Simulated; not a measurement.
# Se4Cs4Mn2, PBE +U: a self-consistent calculation at fixed positions

Program: an electronic-structure code (development build), plane waves with its own PAW datasets. The cell is a known structure type with other elements put in, then strained and with its atoms displaced. It was generated, and needn't be a real material.

## Input

Lengths are in Å, energies in eV and positions fractional. Keys for the starting density, mixing and convergence are left out.

```yaml
crystal:
  lattice:
    - [-0.013808, 0.045975, 6.723078]
    - [7.301471, -0.031714, -0.015132]
    - [3.627504, 6.928812, -3.321228]
  atoms:
    - { symbol: Se, position: [0.869903, 0.352116, 0.734956] }
    - { symbol: Se, position: [0.128, 0.705084, 0.180378] }
    - { symbol: Se, position: [0.635626, 0.109171, 0.222168] }
    - { symbol: Se, position: [0.440196, 0.942992, 0.812788] }
    - { symbol: Cs, position: [0.134774, 0.154099, 0.296536] }
    - { symbol: Cs, position: [0.854356, 0.768678, 0.71036] }
    - { symbol: Cs, position: [0.34116, 0.469145, 0.705209] }
    - { symbol: Cs, position: [0.641012, 0.511078, 0.268326] }
    - { symbol: Mn, position: [0.207494, 0.981562, 0.987714] }
    - { symbol: Mn, position: [0.759438, 0.045199, 0.983179] }
kpoints:
  mp_grid: { grid: [3, 3, 3], shift: [0.0, 0.0, 0.5] }
magnetization:
  spin_polarized: false
scf:
  occupations: { method: fermi_dirac }
  lower_state_search: "off"
hamiltonian:
  pseudopotentials: { kind: paw }
  xc: pbe
  hubbard:
    projectors: all-electron-ortho-atomic
    sites: [{ species: Mn, l: d, u: 5.98, j: 0.85 }]
basis:
  ecutwfc: 420
```

## Result

- Free energy: -52352.9169 eV per cell, -5235.2917 eV per atom (its zero depends on the PAW datasets)
- Energy extrapolated to zero smearing: -52352.8744 eV per cell
- Valence electrons: 130
- k-points at the start of the run: 14
- Spin: not polarised

Electrons near each atom are the smooth valence density's integral over a sphere (radii in Å: Se 1.40, Cs 1.40, Mn 1.40). The spheres may overlap, only waves up to 11 Å⁻¹ are summed, and the values aren't ionic charges.

| Atom | Electrons |
|---|---|
| Se 1 | 15.03 |
| Se 2 | 15.16 |
| Se 3 | 15.01 |
| Se 4 | 15.07 |
| Cs 5 | 6.72 |
| Cs 6 | 6.73 |
| Cs 7 | 6.71 |
| Cs 8 | 6.73 |
| Mn 9 | 14.21 |
| Mn 10 | 14.09 |

Eigenvalues of the Hubbard occupation matrices (for one spin):

- Mn 9 3d: 0.06 0.10 0.74 0.98 0.99
- Mn 10 3d: 0.06 0.13 0.70 0.97 0.99

Long-wave Fourier components of the smooth valence density, as its integral over the cell times exp(-iG·r), in electrons:

| h k l | d, Å | Re | Im |
|---|---|---|---|
| 0 0 1 | 6.967 | 34.2 | 2.71 |
| 0 1 0 | 6.490 | 30.1 | -3.78 |
| 0 1 1 | 6.444 | 34.8 | 1.76 |
| 1 0 0 | 6.087 | 1.87 | 6.19 |
| 1 0 -1 | 6.023 | 4.13 | -2.71 |
| 1 -1 -1 | 4.955 | -7.07 | -0.12 |
| 1 1 0 | 4.936 | 7.63 | 2.17 |
| 1 -1 0 | 4.069 | -35.2 | -4.73 |
| 1 1 1 | 4.035 | 34.9 | -9.72 |
| 1 1 -1 | 4.019 | -19.9 | 19.1 |
| 1 -1 -2 | 4.008 | 29.5 | -3.26 |
| 0 1 -1 | 3.934 | 26.8 | 7.50 |
| 0 1 2 | 3.904 | 25.9 | 20.1 |
| 1 0 1 | 3.846 | -3.39 | -5.04 |

This state isn't known to be the ground state.
